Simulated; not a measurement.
# Mg2Mo2N4, LDA: a self-consistent calculation at fixed positions

Program: an electronic-structure code (development build), plane waves with its own PAW datasets. The cell is strained, with displaced atoms. It was generated, and needn't be a real material.

## Input

Lengths are in Å, energies in eV and positions fractional. Keys for the starting density, mixing and convergence are left out.

```yaml
crystal:
  lattice:
    - [2.937726, -0.033076, 0.081475]
    - [-1.497503, 2.456813, -0.038363]
    - [0.295307, 0.009937, 10.24082]
  atoms:
    - { symbol: Mg, position: [0.023425, 0.017098, 0.999389] }
    - { symbol: Mg, position: [0.002697, 0.016718, 0.501995] }
    - { symbol: Mo, position: [0.300654, 0.641167, 0.751115] }
    - { symbol: Mo, position: [0.657522, 0.348284, 0.248876] }
    - { symbol: "N", position: [0.307413, 0.664574, 0.133708] }
    - { symbol: "N", position: [0.670641, 0.346784, 0.635264] }
    - { symbol: "N", position: [0.353702, 0.665023, 0.359002] }
    - { symbol: "N", position: [0.664611, 0.333528, 0.854461] }
kpoints:
  mp_grid: { grid: [7, 7, 2], shift: [0.0, 0.5, 0.0] }
magnetization:
  spin_polarized: false
scf:
  occupations: { method: fermi_dirac }
  lower_state_search: "off"
hamiltonian:
  pseudopotentials: { kind: paw }
  xc: lda
basis:
  ecutwfc: 420
```

## Result

- Free energy: -14991.3251 eV per cell, -1873.9156 eV per atom (its zero depends on the PAW datasets)
- Energy extrapolated to zero smearing: -14991.3158 eV per cell
- Valence electrons: 68
- k-points at the start of the run: 50
- Spin: not polarised

Electrons near each atom are the smooth valence density's integral over a sphere (radii in Å: Mg 1.40, Mo 1.40, N 1.02). The spheres may overlap, only waves up to 11 Å⁻¹ are summed, and the values aren't ionic charges.

| Atom | Electrons |
|---|---|
| Mg 1 | 9.72 |
| Mg 2 | 9.73 |
| Mo 3 | 13.97 |
| Mo 4 | 13.85 |
| N 5 | 5.17 |
| N 6 | 5.15 |
| N 7 | 5.20 |
| N 8 | 5.28 |

Long-wave Fourier components of the smooth valence density, as the integral over the cell of the density times exp(-iG·r), in electrons:

| h k l | d, Å | Re | Im |
|---|---|---|---|
| 0 0 1 | 10.229 | 0.11 | 0.28 |
| 0 0 2 | 5.114 | -8.05 | -0.34 |
| 0 0 3 | 3.410 | -0.44 | -0.01 |
| 0 0 4 | 2.557 | 14.9 | -1.47 |
| 1 -1 0 | 2.540 | 1.65 | -0.41 |
| 1 -1 1 | 2.493 | -3.83 | -1.77 |
| 1 0 0 | 2.489 | 1.99 | -1.76 |
| 1 0 1 | 2.446 | 3.59 | 0.07 |
| 0 1 0 | 2.440 | -0.36 | -1.52 |
| 1 -1 -1 | 2.438 | 2.65 | 0.00 |
| 1 0 -1 | 2.391 | -2.86 | -2.72 |
| 0 1 1 | 2.375 | -2.02 | -0.26 |
| 0 1 -1 | 2.372 | 2.20 | 0.44 |
| 1 -1 2 | 2.319 | 17.8 | 1.44 |

This state isn't known to be the ground state.
